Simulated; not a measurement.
# H2K2F8, r2SCAN: a self-consistent calculation at fixed positions

Program: an electronic-structure code (development build), plane waves with its own PAW datasets. The cell is a known structure type with other elements put in, at an estimated volume, with no exact symmetry. It was generated, and needn't be a real material.

## Input

Lengths are in Å, energies in eV and positions fractional. Keys for the starting density, mixing and convergence are left out.

```yaml
crystal:
  lattice:
    - [-0.14357062, 5.52378714, -0.07068188]
    - [5.60483486, -0.14357062, 0.02147521]
    - [2.71117814, 2.75413449, -5.09611652]
  atoms:
    - { symbol: H, position: [0.51547, 0.045998, 0.952443] }
    - { symbol: H, position: [0.993505, 0.546385, 0.004897] }
    - { symbol: K, position: [0.694079, 0.707245, 0.516196] }
    - { symbol: K, position: [0.244747, 0.249653, 0.491104] }
    - { symbol: F, position: [0.51319, 0.015565, 0.251021] }
    - { symbol: F, position: [0.052309, 0.209919, 0.242115] }
    - { symbol: F, position: [0.218232, 0.731257, 0.252979] }
    - { symbol: F, position: [0.705353, 0.539276, 0.291229] }
    - { symbol: F, position: [0.965106, 0.746559, 0.753854] }
    - { symbol: F, position: [0.447904, 0.95063, 0.799491] }
    - { symbol: F, position: [0.233108, 0.405293, 0.823507] }
    - { symbol: F, position: [0.805659, 0.269597, 0.771146] }
kpoints:
  mp_grid: { grid: [4, 4, 4], shift: [0.5, 0.0, 0.0] }
magnetization:
  spin_polarized: false
scf:
  occupations: { method: fermi_dirac }
  lower_state_search: "off"
hamiltonian:
  pseudopotentials: { kind: paw }
  xc: r2scan
basis:
  ecutwfc: 500
```

## Result

- Free energy: -9580.8169 eV per cell, -798.4014 eV per atom (its zero depends on the PAW datasets)
- Energy extrapolated to zero smearing: -9580.5092 eV per cell
- Valence electrons: 76
- k-points at the start of the run: 32
- Spin: not polarised

Electrons near each atom are the smooth valence density's integral over a sphere (radii in Å: H 0.66, K 1.40, F 0.96). The spheres may overlap, only waves up to 11 Å⁻¹ are summed, and the values aren't ionic charges.

| Atom | Electrons |
|---|---|
| H 1 | 0.35 |
| H 2 | 0.27 |
| K 3 | 8.11 |
| K 4 | 7.98 |
| F 5 | 6.47 |
| F 6 | 6.46 |
| F 7 | 6.44 |
| F 8 | 6.59 |
| F 9 | 6.51 |
| F 10 | 6.53 |
| F 11 | 6.47 |
| F 12 | 6.53 |

Long-wave Fourier components of the smooth valence density, as its integral over the cell times exp(-iG·r), in electrons:

| h k l | d, Å | Re | Im |
|---|---|---|---|
| 0 0 1 | 5.070 | -8.44 | -0.26 |
| 0 1 0 | 4.915 | -0.94 | -0.72 |
| 1 0 1 | 4.898 | -0.78 | -0.05 |
| 0 1 1 | 4.888 | 4.15 | -3.21 |
| 1 0 0 | 4.796 | 0.06 | -2.85 |
| 1 -1 0 | 4.035 | -2.08 | 0.26 |
| 1 1 1 | 3.833 | -4.85 | 1.97 |
| 1 -1 1 | 3.193 | -13.7 | 1.02 |
| 1 -1 -1 | 3.122 | -12.2 | 4.73 |
| 1 1 2 | 3.076 | -6.82 | -1.97 |
| 1 1 0 | 3.039 | -14.8 | -7.45 |
| 1 0 2 | 2.915 | -1.37 | -2.60 |
| 0 1 -1 | 2.902 | 1.03 | -1.01 |
| 0 1 2 | 2.885 | -0.65 | -3.59 |

This state isn't known to be the ground state.
